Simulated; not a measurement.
# Ge2YbAg2, PBE: a self-consistent calculation at fixed positions

Program: an electronic-structure code (development build), plane waves with its own PAW datasets. The cell is a known structure type with other elements put in, at an estimated volume. It was generated, and needn't be a real material.

## Input

Lengths are in Å, energies in eV and positions fractional. Keys for the starting density, mixing and convergence are left out.

```yaml
crystal:
  lattice:
    - [0.0, 4.316632, 0.0]
    - [4.316632, 0.0, 0.0]
    - [2.158316, 2.158316, -5.347969]
  atoms:
    - { symbol: Ge, position: [0.375, 0.375, 0.25] }
    - { symbol: Ge, position: [0.625, 0.625, 0.75] }
    - { symbol: Yb, position: [0.0, 0.0, 0.0] }
    - { symbol: Ag, position: [0.75, 0.25, 0.5] }
    - { symbol: Ag, position: [0.25, 0.75, 0.5] }
kpoints:
  mp_grid: { grid: [5, 5, 4], shift: [0.0, 0.0, 0.0] }
magnetization:
  spin_polarized: false
scf:
  occupations: { method: fermi_dirac }
  lower_state_search: "off"
hamiltonian:
  pseudopotentials: { kind: paw }
  xc: pbe
basis:
  ecutwfc: 420
```

## Result

- Free energy: -37567.2807 eV per cell, -7513.4561 eV per atom (its zero depends on the PAW datasets)
- Energy extrapolated to zero smearing: -37567.2107 eV per cell
- Valence electrons: 90
- k-points at the start of the run: 33
- Spin: not polarised

Electrons near each atom are the smooth valence density's integral over a sphere (radii in Å: Ge 1.40, Yb 1.40, Ag 1.40). The spheres may overlap, only waves up to 11 Å⁻¹ are summed, and the values aren't ionic charges.

| Atom | Electrons |
|---|---|
| Ge 1 | 13.10 |
| Ge 2 | 13.10 |
| Yb 3 | 21.93 |
| Ag 4 | 18.31 |
| Ag 5 | 18.31 |

Long-wave Fourier components of the smooth valence density, as its integral over the cell times exp(-iG·r), in electrons:

| h k l | d, Å | Re | Im |
|---|---|---|---|
| 0 0 1 | 5.348 | -12.2 | 0.00 |
| 0 1 0 | 4.003 | 3.13 | 0.00 |
| 0 1 1 | 4.003 | 3.13 | 0.00 |
| 1 0 0 | 4.003 | 3.13 | 0.00 |
| 1 0 1 | 4.003 | 3.13 | 0.00 |
| 1 1 1 | 3.052 | 10.5 | 0.00 |
| 1 -1 0 | 3.052 | 10.5 | 0.00 |
| 0 1 2 | 2.749 | 28.5 | 0.00 |
| 0 1 -1 | 2.749 | 28.5 | 0.00 |
| 1 0 2 | 2.749 | 28.5 | 0.00 |
| 1 0 -1 | 2.749 | 28.5 | 0.00 |
| 0 0 2 | 2.674 | 20.2 | 0.00 |
| 1 1 0 | 2.651 | 38.0 | 0.00 |
| 1 1 2 | 2.651 | 38.0 | 0.00 |

This state isn't known to be the ground state.
